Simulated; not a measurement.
# Ru2Ni2Co2, r2SCAN0: a self-consistent calculation at fixed positions

Program: an electronic-structure code (development build), plane waves with its own PAW datasets. The cell is a known structure type with other elements put in, at an estimated volume. It was generated, and needn't be a real material.

## Input

Lengths are in Å, energies in eV and positions fractional. Keys for the starting density, mixing and convergence are left out.

```yaml
crystal:
  lattice:
    - [1.897648, 3.286819, 0.0]
    - [-1.897648, 3.286819, 0.0]
    - [0.0, 0.0, 4.79755]
  atoms:
    - { symbol: Ru, position: [0.3333, 0.3334, 0.25] }
    - { symbol: Ru, position: [0.6666, 0.6667, 0.75] }
    - { symbol: Ni, position: [0.3333, 0.3334, 0.75] }
    - { symbol: Ni, position: [0.6666, 0.6667, 0.25] }
    - { symbol: Co, position: [0.0, 0.0, 0.0] }
    - { symbol: Co, position: [0.0, 0.0, 0.5] }
kpoints:
  mp_grid: { grid: [4, 4, 2], shift: [0, 0, 0] }
magnetization:
  spin_polarized: false
scf:
  occupations: { method: fermi_dirac, width: 0.0549 }
hamiltonian:
  pseudopotentials: { kind: paw }
  xc: r2scan0
basis:
  ecutwfc: 500
```

## Result

The hybrid ran on the mesh above. Its free energy and density were then corrected to a 6×6×4 mesh, by adding the change that an r2SCAN run showed between the two meshes.

- Free energy: -33712.4506 eV per cell, -5618.7418 eV per atom (its zero depends on the PAW datasets)
- Valence electrons: 102
- k-points at the start of the run: 14
- Spin: not polarised

Electrons near each atom are the smooth valence density's integral over a sphere (radii in Å: Ru 1.40, Ni 1.38, Co 1.39). The spheres may overlap, only waves up to 11 Å⁻¹ are summed, and the values aren't ionic charges.

| Atom | Electrons |
|---|---|
| Ru 1 | 15.99 |
| Ru 2 | 15.99 |
| Ni 3 | 19.19 |
| Ni 4 | 19.19 |
| Co 5 | 17.65 |
| Co 6 | 17.65 |

Long-wave Fourier components of the smooth valence density, as its integral over the cell times exp(-iG·r), in electrons:

| h k l | d, Å | Re | Im |
|---|---|---|---|
| 0 1 0 | 3.287 | 1.78 | 0.01 |
| 1 0 0 | 3.287 | 1.78 | -0.01 |
| 1 1 0 | 3.287 | 1.79 | 0.00 |
| 0 1 1 | 2.712 | 7.39 | 0.00 |
| 0 1 -1 | 2.712 | -7.39 | 0.00 |
| 1 0 1 | 2.712 | 7.39 | 0.00 |
| 1 0 -1 | 2.712 | -7.39 | 0.00 |
| 1 1 1 | 2.712 | -7.39 | 0.00 |
| 1 1 -1 | 2.712 | 7.39 | 0.00 |
| 0 0 2 | 2.399 | -16.9 | 0.00 |
| 0 1 2 | 1.938 | 34.3 | 0.00 |
| 0 1 -2 | 1.938 | 34.3 | 0.00 |
| 1 0 2 | 1.938 | 34.3 | 0.00 |
| 1 0 -2 | 1.938 | 34.3 | 0.00 |

This state isn't known to be the ground state.
